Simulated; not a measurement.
# Ge4BLi4Al2Lu, r2SCAN: a self-consistent calculation at fixed positions

Program: an electronic-structure code (development build), plane waves with its own PAW datasets. The cell is a stack of two films. It was generated, and needn't be a real material.

## Input

Lengths are in Å, energies in eV and positions fractional. Keys for the starting density, mixing and convergence are left out.

```yaml
crystal:
  lattice:
    - [4.472106, -0.020463, 0.017181]
    - [-2.253775, 3.649895, 0.068001]
    - [0.054002, 0.27798, 13.63176]
  atoms:
    - { symbol: Ge, position: [0.388552, 0.544016, 0.379235] }
    - { symbol: Ge, position: [0.389676, 0.528439, 0.168599] }
    - { symbol: B, position: [0.047106, 0.848608, 0.453479] }
    - { symbol: Li, position: [0.031923, 0.844137, 0.029144] }
    - { symbol: Li, position: [0.712814, 0.193532, 0.320573] }
    - { symbol: Li, position: [0.036653, 0.867811, 0.26775] }
    - { symbol: Li, position: [0.686169, 0.181634, 0.091743] }
    - { symbol: Al, position: [0.317365, 0.339498, 0.570932] }
    - { symbol: Al, position: [0.678881, 0.026323, 0.898411] }
    - { symbol: Lu, position: [0.978733, 0.664224, 0.734979] }
    - { symbol: Ge, position: [0.31994, 0.330292, 0.849962] }
    - { symbol: Ge, position: [0.645766, 0.010731, 0.621] }
kpoints:
  mp_grid: { grid: [5, 5, 2], shift: [0.5, 0.0, 0.0] }
magnetization:
  spin_polarized: false
scf:
  occupations: { method: gaussian, width: 0.0133 }
  lower_state_search: "off"
hamiltonian:
  pseudopotentials: { kind: paw }
  xc: r2scan
basis:
  ecutwfc: 500
```

## Result

- Free energy: -34012.3487 eV per cell, -2834.3624 eV per atom (its zero depends on the PAW datasets)
- Energy extrapolated to zero smearing: -34012.3481 eV per cell
- Valence electrons: 102
- k-points at the start of the run: 26
- Spin: not polarised

Electrons near each atom are the smooth valence density's integral over a sphere (radii in Å: Ge 1.40, B 1.15, Li 1.40, Al 1.40, Lu 1.40). The spheres may overlap, only waves up to 11 Å⁻¹ are summed, and the values aren't ionic charges.

| Atom | Electrons |
|---|---|
| Ge 1 | 12.83 |
| Ge 2 | 12.76 |
| B 3 | 2.15 |
| Li 4 | 2.56 |
| Li 5 | 2.71 |
| Li 6 | 2.71 |
| Li 7 | 2.76 |
| Al 8 | 2.04 |
| Al 9 | 2.04 |
| Lu 10 | 22.80 |
| Ge 11 | 13.08 |
| Ge 12 | 13.08 |

Long-wave Fourier components of the smooth valence density, as its integral over the cell times exp(-iG·r), in electrons:

| h k l | d, Å | Re | Im |
|---|---|---|---|
| 0 0 1 | 13.623 | -6.74 | 17.8 |
| 0 0 2 | 6.811 | -28.3 | -2.04 |
| 0 0 3 | 4.541 | 0.42 | -15.4 |
| 1 -1 0 | 3.826 | 7.88 | 4.56 |
| 1 0 0 | 3.793 | -5.38 | -10.1 |
| 1 -1 -1 | 3.698 | -12.4 | 6.35 |
| 1 0 1 | 3.681 | -7.45 | 12.8 |
| 1 -1 1 | 3.669 | 30.9 | -17.9 |
| 0 1 0 | 3.637 | -19.3 | 10.8 |
| 1 0 -1 | 3.628 | 11.0 | -29.1 |
| 0 1 1 | 3.551 | -10.4 | -0.66 |
| 0 1 -1 | 3.478 | -1.56 | -14.6 |
| 0 0 4 | 3.406 | -15.4 | 5.64 |
| 1 -1 -2 | 3.357 | -0.80 | -5.74 |

This state isn't known to be the ground state.
